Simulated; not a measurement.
# FeP, r2SCAN +U: a self-consistent calculation at fixed positions

Program: an electronic-structure code (development build), plane waves with its own PAW datasets. The cell is a known structure type with other elements put in, at an estimated volume. It was generated, and needn't be a real material.

## Input

Lengths are in Å, energies in eV and positions fractional. Keys for the starting density, mixing and convergence are left out.

```yaml
crystal:
  lattice:
    - [0.0, 2.75195551, 2.75195551]
    - [2.75195551, 0.0, 2.75195551]
    - [2.75195551, 2.75195551, 0.0]
  atoms:
    - { symbol: Fe, position: [0.0, 0.0, 0.0], spin: 1.0 }
    - { symbol: P, position: [0.25, 0.25, 0.25] }
kpoints:
  mp_grid: { grid: [6, 6, 6], shift: [0.0, 0.0, 0.0] }
magnetization:
  spin_polarized: true
scf:
  occupations: { method: fermi_dirac, width: 0.0646 }
hamiltonian:
  pseudopotentials: { kind: paw }
  xc: r2scan
  hubbard:
    projectors: all-electron-ortho-atomic
    sites: [{ species: Fe, l: d, u_eff: 1.76 }]
basis:
  ecutwfc: 500
```

## Result

- Free energy: -5243.5885 eV per cell, -2621.7942 eV per atom (its zero depends on the PAW datasets)
- Energy extrapolated to zero smearing: -5243.5776 eV per cell
- Valence electrons: 21
- k-points at the start of the run: 112 (the crystal's symmetry wasn't imposed)
- Spin: collinear
- Total spin moment of the cell: about 3.7 μB

Electrons near each atom are the smooth valence density's integral over a sphere (radii in Å: Fe 1.40, P 1.39). The spheres may overlap, only waves up to 11 Å⁻¹ are summed, and the values aren't ionic charges. The spin moments are the program's own, from other spheres that don't overlap.

| Atom | Electrons | Spin moment, μB |
|---|---|---|
| Fe 1 | 15.32 | 3.40 |
| P 2 | 4.61 | -0.01 |

Eigenvalues of the Hubbard occupation matrices (spin up; spin down):

- Fe 1 3d: 0.96 0.97 0.97 0.99 0.99; 0.05 0.05 0.26 0.30 0.71

Long-wave Fourier components of the smooth valence density, as the integral over the cell of the density times exp(-iG·r), in electrons:

| h k l | d, Å | Re | Im |
|---|---|---|---|
| 0 0 1 | 3.178 | 11.6 | -2.02 |
| 0 1 0 | 3.178 | 11.6 | -2.02 |
| 1 0 0 | 3.178 | 11.6 | -1.99 |
| 1 1 1 | 3.178 | 11.6 | 1.99 |
| 0 1 1 | 2.752 | 9.27 | -0.03 |
| 1 0 1 | 2.752 | 9.29 | 0.00 |
| 1 1 0 | 2.752 | 9.29 | 0.00 |
| 0 1 -1 | 1.946 | 8.37 | 0.00 |
| 1 0 -1 | 1.946 | 8.40 | -0.01 |
| 1 1 2 | 1.946 | 8.40 | 0.01 |
| 1 2 1 | 1.946 | 8.40 | 0.01 |
| 1 -1 0 | 1.946 | 8.40 | -0.01 |
| 2 1 1 | 1.946 | 8.48 | 0.00 |
| 1 1 -1 | 1.659 | 6.78 | 0.11 |

This state isn't known to be the ground state.
